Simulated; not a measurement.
# TlSn3, HSE06: a self-consistent calculation at fixed positions

Program: an electronic-structure code (development build), plane waves with its own PAW datasets. The cell is a known structure type with other elements put in, at an estimated volume. It was generated, and needn't be a real material.

## Input

Lengths are in Å, energies in eV and positions fractional. Keys for the starting density, mixing and convergence are left out.

```yaml
crystal:
  lattice:
    - [4.722227, 0.0, 0.0]
    - [0.0, 4.722227, 0.0]
    - [0.0, 0.0, 4.722227]
  atoms:
    - { symbol: Tl, position: [0.0, 0.0, 0.0] }
    - { symbol: Sn, position: [0.0, 0.5, 0.5] }
    - { symbol: Sn, position: [0.5, 0.0, 0.5] }
    - { symbol: Sn, position: [0.5, 0.5, 0.0] }
kpoints:
  mp_grid: { grid: [2, 2, 2], shift: [0, 0, 0] }
magnetization:
  spin_polarized: false
scf:
  occupations: { method: fermi_dirac, width: 0.0678 }
hamiltonian:
  pseudopotentials: { kind: paw }
  xc: hse06
basis:
  ecutwfc: 420
```

## Result

The hybrid ran on the mesh above. Its free energy and density were then corrected to a 4×4×4 mesh, by adding the change that a PBE run showed between the two meshes.

- Free energy: -29531.8799 eV per cell, -7382.9700 eV per atom (its zero depends on the PAW datasets)
- Valence electrons: 55
- k-points at the start of the run: 4
- Spin: not polarised

Electrons near each atom are the smooth valence density's integral over a sphere (radii in Å: Tl 1.40, Sn 1.40). The spheres may overlap, only waves up to 11 Å⁻¹ are summed, and the values aren't ionic charges.

| Atom | Electrons |
|---|---|
| Tl 1 | 11.28 |
| Sn 2 | 12.12 |
| Sn 3 | 12.12 |
| Sn 4 | 12.12 |

Long-wave Fourier components of the smooth valence density, as its integral over the cell times exp(-iG·r), in electrons:

| h k l | d, Å | Re | Im |
|---|---|---|---|
| 0 0 1 | 4.722 | -1.08 | 0.00 |
| 0 1 0 | 4.722 | -1.08 | 0.00 |
| 1 0 0 | 4.722 | -1.08 | 0.00 |
| 0 1 1 | 3.339 | -1.15 | 0.00 |
| 0 1 -1 | 3.339 | -1.15 | 0.00 |
| 1 0 1 | 3.339 | -1.15 | 0.00 |
| 1 0 -1 | 3.339 | -1.15 | 0.00 |
| 1 1 0 | 3.339 | -1.15 | 0.00 |
| 1 -1 0 | 3.339 | -1.15 | 0.00 |
| 1 1 1 | 2.726 | 28.5 | 0.00 |
| 1 1 -1 | 2.726 | 28.5 | 0.00 |
| 1 -1 1 | 2.726 | 28.5 | 0.00 |
| 1 -1 -1 | 2.726 | 28.5 | 0.00 |
| 0 0 2 | 2.361 | 24.2 | 0.00 |

This state isn't known to be the ground state.
